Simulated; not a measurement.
# Yb2Ge4Al4, PBE: a self-consistent calculation at fixed positions

Program: an electronic-structure code (development build), plane waves with its own PAW datasets. The cell is strained, with displaced atoms. It was generated, and needn't be a real material.

## Input

Lengths are in Å, energies in eV and positions fractional. Keys for the starting density, mixing and convergence are left out.

```yaml
crystal:
  lattice:
    - [6.178323, 3.674017, 0.041849]
    - [-2.009508, 3.587532, -0.03719]
    - [0.066849, -0.034045, 6.962899]
  atoms:
    - { symbol: Yb, position: [0.002175, 0.99241, 0.013337] }
    - { symbol: Yb, position: [0.491191, 0.502204, 0.999847] }
    - { symbol: Ge, position: [0.171278, 0.50406, 0.255885] }
    - { symbol: Ge, position: [0.664079, 0.005304, 0.26196] }
    - { symbol: Ge, position: [0.336172, 0.003028, 0.746072] }
    - { symbol: Ge, position: [0.827546, 0.500476, 0.728069] }
    - { symbol: Al, position: [0.154086, 0.510444, 0.624298] }
    - { symbol: Al, position: [0.664852, 0.998822, 0.636036] }
    - { symbol: Al, position: [0.336651, 0.990385, 0.362139] }
    - { symbol: Al, position: [0.822702, 0.495744, 0.366521] }
kpoints:
  mp_grid: { grid: [3, 5, 3], shift: [0.5, 0.5, 0.0] }
magnetization:
  spin_polarized: false
scf:
  occupations: { method: fermi_dirac }
  lower_state_search: "off"
hamiltonian:
  pseudopotentials: { kind: paw }
  xc: pbe
basis:
  ecutwfc: 420
```

## Result

- Free energy: -46923.7472 eV per cell, -4692.3747 eV per atom (its zero depends on the PAW datasets)
- Energy extrapolated to zero smearing: -46923.6652 eV per cell
- Valence electrons: 116
- k-points at the start of the run: 23
- Spin: not polarised

Electrons near each atom are the smooth valence density's integral over a sphere (radii in Å: Yb 1.40, Ge 1.40, Al 1.40). The spheres may overlap, only waves up to 11 Å⁻¹ are summed, and the values aren't ionic charges.

| Atom | Electrons |
|---|---|
| Yb 1 | 22.04 |
| Yb 2 | 22.05 |
| Ge 3 | 13.28 |
| Ge 4 | 13.29 |
| Ge 5 | 13.20 |
| Ge 6 | 13.29 |
| Al 7 | 2.18 |
| Al 8 | 2.27 |
| Al 9 | 2.22 |
| Al 10 | 2.25 |

Long-wave Fourier components of the smooth valence density, as its integral over the cell times exp(-iG·r), in electrons:

| h k l | d, Å | Re | Im |
|---|---|---|---|
| 1 0 0 | 7.185 | -1.15 | -1.30 |
| 0 0 1 | 6.962 | 34.4 | -2.00 |
| 1 0 1 | 5.030 | -1.08 | -4.83 |
| 1 0 -1 | 4.970 | 0.16 | -1.30 |
| 0 1 0 | 4.110 | -0.03 | 1.05 |
| 1 1 0 | 3.608 | 13.6 | 1.71 |
| 2 0 0 | 3.593 | 12.3 | 1.32 |
| 0 1 -1 | 3.568 | 0.65 | 2.46 |
| 1 -1 0 | 3.528 | 12.6 | -0.37 |
| 0 1 1 | 3.511 | 0.92 | -0.33 |
| 0 0 2 | 3.481 | -6.67 | -4.02 |
| 1 1 -1 | 3.217 | 2.59 | 3.85 |
| 2 0 1 | 3.208 | 3.29 | -0.23 |
| 1 1 1 | 3.191 | 69.6 | -0.37 |

This state isn't known to be the ground state.
